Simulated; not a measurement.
# Au12, a composed functional: a self-consistent calculation at fixed positions

Program: an electronic-structure code (development build), plane waves with its own PAW datasets. The cell is a slab in vacuum. It was generated, and needn't be a real material.

## Input

Lengths are in Å, energies in eV and positions fractional. Keys for the starting density, mixing and convergence are left out.

```yaml
crystal:
  lattice:
    - [2.987488, 0.0, 0.0]
    - [1.38365, 2.599445, 0.0]
    - [0.0, 0.0, 39.395347]
  atoms:
    - { symbol: Au, position: [0.126494, 0.168361, 0.030844] }
    - { symbol: Au, position: [0.481069, 0.540472, 0.09285] }
    - { symbol: Au, position: [0.729128, 0.883103, 0.155704] }
    - { symbol: Au, position: [0.999909, 0.256416, 0.212546] }
    - { symbol: Au, position: [0.284943, 0.584293, 0.276592] }
    - { symbol: Au, position: [0.521696, 0.007974, 0.340338] }
    - { symbol: Au, position: [0.797004, 0.434839, 0.402621] }
    - { symbol: Au, position: [0.056249, 0.780645, 0.464966] }
    - { symbol: Au, position: [0.405382, 0.100504, 0.52106] }
    - { symbol: Au, position: [0.623924, 0.518903, 0.586289] }
    - { symbol: Au, position: [0.973141, 0.844094, 0.649451] }
    - { symbol: Au, position: [0.177203, 0.164312, 0.711188] }
kpoints:
  mp_grid: { grid: [7, 7, 1], shift: [0.5, 0.5, 0.0] }
magnetization:
  spin_polarized: false
scf:
  occupations: { method: fermi_dirac }
  lower_state_search: "off"
hamiltonian:
  pseudopotentials: { kind: paw }
  xc:
    exchange: { pbe: { weight: 1.0, kappa: 0.814, mu: 0.1518 } }
    correlation: { pbe: { weight: 1.0, beta: 0.0789 } }
basis:
  ecutwfc: 420
```

## Result

- Free energy: -156377.9437 eV per cell, -13031.4953 eV per atom (its zero depends on the PAW datasets)
- Energy extrapolated to zero smearing: -156377.8681 eV per cell
- Valence electrons: 228
- k-points at the start of the run: 25
- Spin: not polarised

Electrons near each atom are the smooth valence density's integral over a sphere (radii in Å: Au 1.40). The spheres may overlap, only waves up to 11 Å⁻¹ are summed, and the values aren't ionic charges.

| Atom | Electrons |
|---|---|
| Au 1 | 17.64 |
| Au 2 | 17.69 |
| Au 3 | 17.76 |
| Au 4 | 17.75 |
| Au 5 | 17.67 |
| Au 6 | 17.69 |
| Au 7 | 17.70 |
| Au 8 | 17.77 |
| Au 9 | 17.75 |
| Au 10 | 17.67 |
| Au 11 | 17.70 |
| Au 12 | 17.66 |

Long-wave Fourier components of the smooth valence density, as its integral over the cell times exp(-iG·r), in electrons:

| h k l | d, Å | Re | Im |
|---|---|---|---|
| 0 0 1 | 39.395 | -48.7 | -51.9 |
| 0 0 2 | 19.698 | 3.31 | -49.6 |
| 0 0 3 | 13.132 | 13.3 | -15.7 |
| 0 0 4 | 9.849 | -0.93 | 3.29 |
| 0 0 5 | 7.879 | -10.7 | -13.4 |
| 0 0 6 | 6.566 | 7.24 | -18.7 |
| 0 0 7 | 5.628 | 4.35 | -8.84 |
| 0 0 8 | 4.924 | -2.58 | 0.12 |
| 0 0 9 | 4.377 | -11.9 | -10.0 |
| 0 0 10 | 3.939 | 9.15 | -9.61 |
| 0 0 11 | 3.581 | 6.26 | -5.66 |
| 0 0 12 | 3.283 | 1.21 | -5.59 |
| 0 0 13 | 3.030 | -19.0 | -18.1 |
| 0 0 14 | 2.814 | 12.2 | -19.6 |

This state isn't known to be the ground state.
